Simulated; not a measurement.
# Rb2Be2Au12, r2SCAN: a self-consistent calculation at fixed positions

Program: an electronic-structure code (development build), plane waves with its own PAW datasets. The cell is a known structure type with other elements put in, at an estimated volume. It was generated, and needn't be a real material.

## Input

Lengths are in Å, energies in eV and positions fractional. Keys for the starting density, mixing and convergence are left out.

```yaml
crystal:
  lattice:
    - [4.380514, 6.544946, 0.0]
    - [4.380514, -6.544946, 0.0]
    - [0.0, 0.0, -6.379812]
  atoms:
    - { symbol: Rb, position: [0.25, 0.75, 0.5468] }
    - { symbol: Rb, position: [0.75, 0.25, 0.4532] }
    - { symbol: Be, position: [0.5, 0.0, 0.0] }
    - { symbol: Be, position: [0.0, 0.5, 0.0] }
    - { symbol: Au, position: [0.4294, 0.5706, 0.8541] }
    - { symbol: Au, position: [0.0706, 0.9294, 0.8541] }
    - { symbol: Au, position: [0.5706, 0.4294, 0.1459] }
    - { symbol: Au, position: [0.9294, 0.0706, 0.1459] }
    - { symbol: Au, position: [0.6855, 0.9263, 0.7524] }
    - { symbol: Au, position: [0.8145, 0.5737, 0.7524] }
    - { symbol: Au, position: [0.9263, 0.6855, 0.2476] }
    - { symbol: Au, position: [0.5737, 0.8145, 0.2476] }
    - { symbol: Au, position: [0.3145, 0.0737, 0.2476] }
    - { symbol: Au, position: [0.1855, 0.4263, 0.2476] }
    - { symbol: Au, position: [0.0737, 0.3145, 0.7524] }
    - { symbol: Au, position: [0.4263, 0.1855, 0.7524] }
kpoints:
  mp_grid: { grid: [3, 3, 3], shift: [0.0, 0.0, 0.5] }
magnetization:
  spin_polarized: false
scf:
  occupations: { method: fermi_dirac }
  lower_state_search: "off"
hamiltonian:
  pseudopotentials: { kind: paw }
  xc: r2scan
basis:
  ecutwfc: 500
```

## Result

- Free energy: -164699.9819 eV per cell, -10293.7489 eV per atom (its zero depends on the PAW datasets)
- Energy extrapolated to zero smearing: -164699.9120 eV per cell
- Valence electrons: 250
- k-points at the start of the run: 8
- Spin: not polarised

Electrons near each atom are the smooth valence density's integral over a sphere (radii in Å: Rb 1.40, Be 1.31, Au 1.40). The spheres may overlap, only waves up to 11 Å⁻¹ are summed, and the values aren't ionic charges.

| Atom | Electrons |
|---|---|
| Rb 1 | 7.59 |
| Rb 2 | 7.59 |
| Be 3 | 1.79 |
| Be 4 | 1.79 |
| Au 5 | 17.79 |
| Au 6 | 17.79 |
| Au 7 | 17.79 |
| Au 8 | 17.79 |
| Au 9 | 17.75 |
| Au 10 | 17.75 |
| Au 11 | 17.75 |
| Au 12 | 17.75 |
| Au 13 | 17.75 |
| Au 14 | 17.75 |
| Au 15 | 17.75 |
| Au 16 | 17.75 |

Long-wave Fourier components of the smooth valence density, as its integral over the cell times exp(-iG·r), in electrons:

| h k l | d, Å | Re | Im |
|---|---|---|---|
| 1 -1 0 | 6.545 | 33.1 | 0.00 |
| 0 0 1 | 6.380 | 32.2 | 0.00 |
| 0 1 1 | 4.798 | 4.52 | 0.00 |
| 0 1 -1 | 4.798 | -4.52 | 0.00 |
| 1 0 1 | 4.798 | -4.52 | 0.00 |
| 1 0 -1 | 4.798 | 4.52 | 0.00 |
| 1 -1 1 | 4.569 | 33.3 | 0.00 |
| 1 -1 -1 | 4.569 | 33.3 | 0.00 |
| 1 1 0 | 4.380 | -21.8 | 0.00 |
| 0 2 0 | 3.640 | 21.0 | 0.00 |
| 2 0 0 | 3.640 | 21.0 | 0.00 |
| 1 1 1 | 3.611 | 20.2 | 0.00 |
| 1 1 -1 | 3.611 | 20.2 | 0.00 |
| 1 -2 1 | 3.331 | 10.0 | 0.00 |

This state isn't known to be the ground state.
